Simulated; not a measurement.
# H6Li2Eu2, PBE: a self-consistent calculation at fixed positions

Program: an electronic-structure code (development build), plane waves with its own PAW datasets. The cell is a known structure type with other elements put in, at an estimated volume. It was generated, and needn't be a real material.

## Input

Lengths are in Å, energies in eV and positions fractional. Keys for the starting density, mixing and convergence are left out.

```yaml
crystal:
  lattice:
    - [7.60841165, 0.0, 0.0]
    - [0.0, 3.80420582, 0.0]
    - [0.0, 0.0, 3.80420582]
  atoms:
    - { symbol: H, position: [0.25, 0.0, 0.0] }
    - { symbol: H, position: [0.75, 0.0, 0.0] }
    - { symbol: H, position: [0.0, 0.5, 0.0] }
    - { symbol: H, position: [0.5, 0.5, 0.0] }
    - { symbol: H, position: [0.0, 0.0, 0.5] }
    - { symbol: H, position: [0.5, 0.0, 0.5] }
    - { symbol: Li, position: [0.0, 0.0, 0.0] }
    - { symbol: Li, position: [0.5, 0.0, 0.0] }
    - { symbol: Eu, position: [0.25, 0.5, 0.5] }
    - { symbol: Eu, position: [0.75, 0.5, 0.5] }
kpoints:
  mp_grid: { grid: [3, 5, 5], shift: [0.0, 0.0, 0.0] }
magnetization:
  spin_polarized: true
scf:
  occupations: { method: gaussian, width: 0.112 }
hamiltonian:
  pseudopotentials: { kind: paw }
  xc: pbe
basis:
  ecutwfc: 420
```

## Result

- Free energy: -18042.7170 eV per cell, -1804.2717 eV per atom (its zero depends on the PAW datasets)
- Energy extrapolated to zero smearing: -18042.7134 eV per cell
- Valence electrons: 46
- k-points at the start of the run: 12
- Spin: collinear
- Total spin moment of the cell: about 14.0 μB

Electrons near each atom are the smooth valence density's integral over a sphere (radii in Å: H 0.66, Li 1.40, Eu 1.40). The spheres may overlap, only waves up to 11 Å⁻¹ are summed, and the values aren't ionic charges. The spin moments are the program's own, from other spheres that don't overlap.

| Atom | Electrons | Spin moment, μB |
|---|---|---|
| H 1 | 0.64 | -0.02 |
| H 2 | 0.64 | -0.02 |
| H 3 | 0.64 | -0.02 |
| H 4 | 0.64 | -0.02 |
| H 5 | 0.64 | -0.02 |
| H 6 | 0.64 | -0.02 |
| Li 7 | 3.10 | 0.00 |
| Li 8 | 3.10 | 0.00 |
| Eu 9 | 14.79 | 6.73 |
| Eu 10 | 14.79 | 6.73 |

Long-wave Fourier components of the smooth valence density, as its integral over the cell times exp(-iG·r), in electrons:

| h k l | d, Å | Re | Im |
|---|---|---|---|
| 2 0 0 | 3.804 | -17.2 | 0.00 |
| 0 0 1 | 3.804 | -17.2 | 0.00 |
| 0 1 0 | 3.804 | -17.2 | 0.00 |
| 2 0 1 | 2.690 | 19.8 | 0.00 |
| 2 0 -1 | 2.690 | 19.8 | 0.00 |
| 2 1 0 | 2.690 | 19.8 | 0.00 |
| 2 -1 0 | 2.690 | 19.8 | 0.00 |
| 0 1 1 | 2.690 | 19.8 | 0.00 |
| 0 1 -1 | 2.690 | 19.8 | 0.00 |
| 2 1 1 | 2.196 | -14.1 | 0.00 |
| 2 1 -1 | 2.196 | -14.1 | 0.00 |
| 2 -1 1 | 2.196 | -14.1 | 0.00 |
| 2 -1 -1 | 2.196 | -14.1 | 0.00 |
| 4 0 0 | 1.902 | 16.6 | 0.00 |

This state isn't known to be the ground state.
